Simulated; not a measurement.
# Bi4Na4Cu4O2, PBE +U: a self-consistent calculation at fixed positions

Program: an electronic-structure code (development build), plane waves with its own PAW datasets. The cell is a known structure type with other elements put in, at an estimated volume. It was generated, and needn't be a real material.

## Input

Lengths are in Å, energies in eV and positions fractional. Keys for the starting density, mixing and convergence are left out.

```yaml
crystal:
  lattice:
    - [2.12890677, 6.38672032, -8.4887263]
    - [4.25781355, 0.0, 0.0]
    - [-2.12890677, 2.12890677, 8.4887263]
  atoms:
    - { symbol: Bi, position: [0.439255, 0.12149, 0.682235] }
    - { symbol: Bi, position: [0.939255, 0.12149, 0.182235] }
    - { symbol: Bi, position: [0.060745, 0.87851, 0.817765] }
    - { symbol: Bi, position: [0.560745, 0.87851, 0.317765] }
    - { symbol: Na, position: [0.3406, 0.3188, 0.9782] }
    - { symbol: Na, position: [0.8406, 0.3188, 0.4782] }
    - { symbol: Na, position: [0.1594, 0.6812, 0.5218] }
    - { symbol: Na, position: [0.6594, 0.6812, 0.0218] }
    - { symbol: Cu, position: [0.25, 0.0, 0.25] }
    - { symbol: Cu, position: [0.75, 0.0, 0.75] }
    - { symbol: Cu, position: [0.0, 0.5, 0.0] }
    - { symbol: Cu, position: [0.5, 0.5, 0.5] }
    - { symbol: O, position: [0.25, 0.5, 0.25] }
    - { symbol: O, position: [0.75, 0.5, 0.75] }
kpoints:
  mp_grid: { grid: [2, 4, 3], shift: [0.5, 0.0, 0.5] }
magnetization:
  spin_polarized: true
scf:
  occupations: { method: gaussian, width: 0.0313 }
hamiltonian:
  pseudopotentials: { kind: paw }
  xc: pbe
  hubbard:
    projectors: all-electron-ortho-atomic
    sites: [{ species: Cu, l: d, u_eff: 3.75 }]
basis:
  ecutwfc: 420
```

## Result

- Free energy: -83161.8451 eV per cell, -5940.1318 eV per atom (its zero depends on the PAW datasets)
- Energy extrapolated to zero smearing: -83161.8433 eV per cell
- Valence electrons: 184
- k-points at the start of the run: 12
- Spin: collinear, with every site's spin moment under 0.01 μB

Electrons near each atom are the smooth valence density's integral over a sphere (radii in Å: Bi 1.40, Na 1.40, Cu 1.40, O 0.95). The spheres may overlap, only waves up to 11 Å⁻¹ are summed, and the values aren't ionic charges.

| Atom | Electrons |
|---|---|
| Bi 1 | 12.75 |
| Bi 2 | 12.75 |
| Bi 3 | 12.75 |
| Bi 4 | 12.75 |
| Na 5 | 8.32 |
| Na 6 | 8.32 |
| Na 7 | 8.32 |
| Na 8 | 8.32 |
| Cu 9 | 18.37 |
| Cu 10 | 18.37 |
| Cu 11 | 18.37 |
| Cu 12 | 18.37 |
| O 13 | 5.51 |
| O 14 | 5.51 |

Long-wave Fourier components of the smooth valence density, as its integral over the cell times exp(-iG·r), in electrons:

| h k l | d, Å | Re | Im |
|---|---|---|---|
| 1 0 -1 | 8.489 | 65.2 | 0.00 |
| 2 0 -2 | 4.244 | 29.2 | 0.00 |
| 0 1 0 | 4.130 | 7.08 | 0.00 |
| 1 1 -1 | 4.130 | 7.08 | 0.00 |
| 2 0 0 | 4.130 | 7.13 | 0.00 |
| 1 0 1 | 4.130 | 7.15 | 0.00 |
| 2 1 -2 | 3.402 | -6.29 | 0.00 |
| 1 -1 -1 | 3.402 | -6.29 | 0.00 |
| 3 0 -1 | 3.402 | -6.31 | 0.00 |
| 0 0 2 | 3.402 | -6.35 | 0.00 |
| 1 -1 1 | 3.011 | 8.64 | 0.00 |
| 2 1 0 | 3.011 | 8.67 | 0.00 |
| 2 -1 0 | 2.837 | -63.7 | 0.00 |
| 3 1 -1 | 2.837 | -63.7 | 0.00 |

This state isn't known to be the ground state.
